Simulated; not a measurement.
# Si2Co2Te2, a composed functional: a self-consistent calculation at fixed positions

Program: an electronic-structure code (development build), plane waves with its own PAW datasets. The cell is a known structure type with other elements put in, at an estimated volume. It was generated, and needn't be a real material.

## Input

Lengths are in Å, energies in eV and positions fractional. Keys for the starting density, mixing and convergence are left out.

```yaml
crystal:
  lattice:
    - [3.62607, 0.0, 0.0]
    - [0.0, 3.62607, 0.0]
    - [0.0, 0.0, 9.329372]
  atoms:
    - { symbol: Si, position: [0.0, 0.0, 0.0] }
    - { symbol: Si, position: [0.5, 0.5, 0.0] }
    - { symbol: Co, position: [0.0, 0.5, 0.225], spin: 3.0 }
    - { symbol: Co, position: [0.5, 0.0, 0.775], spin: 3.0 }
    - { symbol: Te, position: [0.0, 0.5, 0.636] }
    - { symbol: Te, position: [0.5, 0.0, 0.364] }
kpoints:
  mp_grid: { grid: [5, 5, 2], shift: [0, 0, 0] }
magnetization:
  spin_polarized: true
scf:
  occupations: { method: fermi_dirac, width: 0.0134 }
hamiltonian:
  pseudopotentials: { kind: paw }
  xc:
    exchange: hjs_pbesol
    correlation: pbesol
    exx: { coeff: 0.348, omega: 0.243 }
basis:
  ecutwfc: 420
```

## Result

- Free energy: -25336.6334 eV per cell, -4222.7722 eV per atom (its zero depends on the PAW datasets)
- Energy extrapolated to zero smearing: -25336.6329 eV per cell
- Valence electrons: 74
- k-points at the start of the run: 12
- Spin: collinear
- Total spin moment of the cell: about 3.9 μB

Electrons near each atom are the smooth valence density's integral over a sphere (radii in Å: Si 1.40, Co 1.39, Te 1.40). The spheres may overlap, only waves up to 11 Å⁻¹ are summed, and the values aren't ionic charges. The spin moments are the program's own, from other spheres that don't overlap.

| Atom | Electrons | Spin moment, μB |
|---|---|---|
| Si 1 | 3.27 | -0.06 |
| Si 2 | 3.27 | -0.06 |
| Co 3 | 16.06 | 2.48 |
| Co 4 | 16.06 | 2.48 |
| Te 5 | 14.05 | -0.24 |
| Te 6 | 14.05 | -0.24 |

Long-wave Fourier components of the smooth valence density, as its integral over the cell times exp(-iG·r), in electrons:

| h k l | d, Å | Re | Im |
|---|---|---|---|
| 0 0 1 | 9.329 | -7.57 | 0.00 |
| 0 0 2 | 4.665 | -26.7 | 0.00 |
| 0 1 1 | 3.380 | 0.00 | 10.4 |
| 0 1 -1 | 3.380 | 0.00 | -10.4 |
| 1 0 1 | 3.380 | 0.00 | -10.4 |
| 1 0 -1 | 3.380 | 0.00 | 10.4 |
| 0 0 3 | 3.110 | 6.95 | 0.00 |
| 0 1 2 | 2.863 | 0.00 | 25.3 |
| 0 1 -2 | 2.863 | 0.00 | -25.3 |
| 1 0 2 | 2.863 | 0.00 | -25.3 |
| 1 0 -2 | 2.863 | 0.00 | 25.3 |
| 1 1 0 | 2.564 | -37.8 | 0.00 |
| 1 -1 0 | 2.564 | -37.8 | 0.00 |
| 1 1 1 | 2.472 | 7.50 | 0.00 |

This state isn't known to be the ground state.
